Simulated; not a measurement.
# Rh3B2Nd, PBE: a self-consistent calculation at fixed positions

Program: an electronic-structure code (development build), plane waves with its own PAW datasets. The cell is a slab in vacuum. It was generated, and needn't be a real material.

## Input

Lengths are in Å, energies in eV and positions fractional. Keys for the starting density, mixing and convergence are left out.

```yaml
crystal:
  lattice:
    - [3.151207, 0.0, 0.0]
    - [0.077407, 5.185482, 0.0]
    - [0.0, 0.0, 13.833337]
  atoms:
    - { symbol: Rh, position: [0.473001, 0.442156, 0.046776] }
    - { symbol: Rh, position: [0.485518, 0.128042, 0.240355] }
    - { symbol: Rh, position: [0.600145, 0.686391, 0.225527] }
    - { symbol: B, position: [0.896854, 0.925774, 0.297407] }
    - { symbol: B, position: [0.942663, 0.360305, 0.167877] }
    - { symbol: Nd, position: [0.084217, 0.906638, 0.046555] }
kpoints:
  mp_grid: { grid: [6, 4, 1], shift: [0.0, 0.0, 0.0] }
magnetization:
  spin_polarized: false
scf:
  occupations: { method: fermi_dirac }
  lower_state_search: "off"
hamiltonian:
  pseudopotentials: { kind: paw }
  xc: pbe
basis:
  ecutwfc: 420
```

## Result

- Free energy: -26847.3120 eV per cell, -4474.5520 eV per atom (its zero depends on the PAW datasets)
- Energy extrapolated to zero smearing: -26846.9843 eV per cell
- Valence electrons: 71
- k-points at the start of the run: 14
- Spin: not polarised

Electrons near each atom are the smooth valence density's integral over a sphere (radii in Å: Rh 1.40, B 1.15, Nd 1.40). The spheres may overlap, only waves up to 11 Å⁻¹ are summed, and the values aren't ionic charges.

| Atom | Electrons |
|---|---|
| Rh 1 | 16.20 |
| Rh 2 | 16.80 |
| Rh 3 | 16.67 |
| B 4 | 3.31 |
| B 5 | 2.77 |
| Nd 6 | 11.66 |

Long-wave Fourier components of the smooth valence density, as its integral over the cell times exp(-iG·r), in electrons:

| h k l | d, Å | Re | Im |
|---|---|---|---|
| 0 0 1 | 13.833 | 32.8 | -46.9 |
| 0 0 2 | 6.917 | -10.8 | -22.5 |
| 0 1 0 | 5.186 | 0.02 | 2.77 |
| 0 1 1 | 4.856 | -3.82 | -2.88 |
| 0 1 -1 | 4.856 | -8.57 | 4.44 |
| 0 0 3 | 4.611 | 5.87 | 8.96 |
| 0 1 2 | 4.149 | -8.06 | 3.12 |
| 0 1 -2 | 4.149 | -10.1 | -6.87 |
| 0 0 4 | 3.458 | 28.6 | -8.55 |
| 0 1 3 | 3.446 | -2.13 | 6.94 |
| 0 1 -3 | 3.446 | 1.43 | -9.98 |
| 1 0 0 | 3.151 | -22.6 | 1.68 |
| 1 0 1 | 3.072 | -1.25 | 14.7 |
| 1 0 -1 | 3.072 | -11.6 | -22.9 |

This state isn't known to be the ground state.
